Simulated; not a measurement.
# SnNbRh, a composed functional: a self-consistent calculation at fixed positions

Program: an electronic-structure code (development build), plane waves with its own PAW datasets. The cell is strained, with displaced atoms. It was generated, and needn't be a real material.

## Input

Lengths are in Å, energies in eV and positions fractional. Keys for the starting density, mixing and convergence are left out.

```yaml
crystal:
  lattice:
    - [-0.027698, 3.07103, 3.287361]
    - [3.030677, 0.020535, 3.239129]
    - [3.112311, 3.104432, -0.0611]
  atoms:
    - { symbol: Sn, position: [0.207915, 0.295663, 0.263371] }
    - { symbol: Nb, position: [0.982233, 0.012994, 0.985854] }
    - { symbol: Rh, position: [0.525487, 0.476676, 0.502916] }
kpoints:
  mp_grid: { grid: [5, 5, 5], shift: [0.5, 0.5, 0.5] }
magnetization:
  spin_polarized: false
scf:
  occupations: { method: fermi_dirac }
  lower_state_search: "off"
hamiltonian:
  pseudopotentials: { kind: paw }
  xc: { exchange: slater, correlation: lda }
basis:
  ecutwfc: 420
```

## Result

- Free energy: -16599.3537 eV per cell, -5533.1179 eV per atom (its zero depends on the PAW datasets)
- Energy extrapolated to zero smearing: -16599.2984 eV per cell
- Valence electrons: 44
- k-points at the start of the run: 63
- Spin: not polarised

Electrons near each atom are the smooth valence density's integral over a sphere (radii in Å: Sn 1.40, Nb 1.40, Rh 1.40). The spheres may overlap, only waves up to 11 Å⁻¹ are summed, and the values aren't ionic charges.

| Atom | Electrons |
|---|---|
| Sn 1 | 12.77 |
| Nb 2 | 11.22 |
| Rh 3 | 16.22 |

Long-wave Fourier components of the smooth valence density, as the integral over the cell of the density times exp(-iG·r), in electrons:

| h k l | d, Å | Re | Im |
|---|---|---|---|
| 0 0 1 | 3.702 | -5.08 | -8.56 |
| 1 0 0 | 3.647 | -1.63 | -6.22 |
| 1 1 1 | 3.611 | -3.25 | 10.7 |
| 0 1 0 | 3.576 | -6.76 | -11.4 |
| 1 1 0 | 3.292 | 10.1 | 0.27 |
| 0 1 1 | 3.084 | 9.93 | 4.53 |
| 1 0 1 | 3.077 | 9.25 | -2.09 |
| 1 0 -1 | 2.290 | 18.5 | 1.07 |
| 0 1 -1 | 2.252 | 18.1 | -0.71 |
| 2 1 1 | 2.244 | 18.1 | 0.50 |
| 1 2 1 | 2.213 | 17.6 | -1.23 |
| 1 1 2 | 2.197 | 17.7 | -0.58 |
| 1 -1 0 | 2.159 | 16.1 | 1.58 |
| 1 1 -1 | 1.985 | -2.58 | -5.30 |

This state isn't known to be the ground state.
